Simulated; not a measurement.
# K2P2H4Sn4, PBE: a self-consistent calculation at fixed positions

Program: an electronic-structure code (development build), plane waves with its own PAW datasets. The cell is a slab in vacuum. It was generated, and needn't be a real material.

## Input

Lengths are in Å, energies in eV and positions fractional. Keys for the starting density, mixing and convergence are left out.

```yaml
crystal:
  lattice:
    - [5.776456, 0.0, 0.0]
    - [2.270696, 7.944546, 0.0]
    - [0.0, 0.0, 21.65241264]
  atoms:
    - { symbol: K, position: [0.331034, 0.790881, 0.40423051] }
    - { symbol: K, position: [0.504935, 0.506064, 0.60022006] }
    - { symbol: P, position: [0.725243, 0.951755, 0.54600604] }
    - { symbol: P, position: [0.110309, 0.357648, 0.45818606] }
    - { symbol: H, position: [0.749364, 0.020324, 0.48811263] }
    - { symbol: H, position: [0.927049, 0.804001, 0.55351099] }
    - { symbol: H, position: [0.087769, 0.263891, 0.51248059] }
    - { symbol: H, position: [0.902337, 0.469691, 0.45032376] }
    - { symbol: Sn, position: [0.69566, 0.096839, 0.60743405] }
    - { symbol: Sn, position: [0.488042, 0.842865, 0.54631183] }
    - { symbol: Sn, position: [0.151106, 0.197664, 0.39256595] }
    - { symbol: Sn, position: [0.352536, 0.433548, 0.45617123] }
kpoints:
  mp_grid: { grid: [3, 3, 1], shift: [0.0, 0.0, 0.0] }
magnetization:
  spin_polarized: false
scf:
  occupations: { method: fermi_dirac }
  lower_state_search: "off"
hamiltonian:
  pseudopotentials: { kind: paw }
  xc: pbe
efield:
  axis: 3
  dipole_correction: true
  amplitude: 0.208
basis:
  ecutwfc: 420
```

## Result

- Free energy: -28715.3412 eV per cell, -2392.9451 eV per atom (its zero depends on the PAW datasets)
- Energy extrapolated to zero smearing: -28715.2049 eV per cell
- Valence electrons: 88
- k-points at the start of the run: 5
- Spin: not polarised

Electrons near each atom are the smooth valence density's integral over a sphere (radii in Å: K 1.40, P 1.39, H 0.66, Sn 1.40). The spheres may overlap, only waves up to 11 Å⁻¹ are summed, and the values aren't ionic charges.

| Atom | Electrons |
|---|---|
| K 1 | 7.86 |
| K 2 | 7.87 |
| P 3 | 7.71 |
| P 4 | 8.06 |
| H 5 | 0.78 |
| H 6 | 0.74 |
| H 7 | 0.75 |
| H 8 | 0.86 |
| Sn 9 | 13.04 |
| Sn 10 | 12.99 |
| Sn 11 | 12.80 |
| Sn 12 | 13.29 |

Long-wave Fourier components of the smooth valence density, as its integral over the cell times exp(-iG·r), in electrons:

| h k l | d, Å | Re | Im |
|---|---|---|---|
| 0 0 1 | 21.652 | -75.9 | 0.48 |
| 0 0 2 | 10.826 | 45.3 | -0.67 |
| 0 1 0 | 7.944 | 5.86 | -8.65 |
| 0 1 1 | 7.458 | -8.64 | 11.4 |
| 0 1 -1 | 7.458 | 1.16 | 0.15 |
| 0 0 3 | 7.218 | -9.92 | 0.42 |
| 0 1 2 | 6.405 | 7.69 | -9.63 |
| 0 1 -2 | 6.405 | -10.2 | 11.5 |
| 1 0 0 | 5.554 | -22.3 | -12.3 |
| 0 0 4 | 5.413 | -16.7 | 0.15 |
| 1 0 1 | 5.380 | -0.06 | 0.10 |
| 1 0 -1 | 5.380 | 40.2 | 22.2 |
| 0 1 3 | 5.342 | -5.57 | 6.94 |
| 0 1 -3 | 5.342 | 18.0 | -21.6 |

This state isn't known to be the ground state.
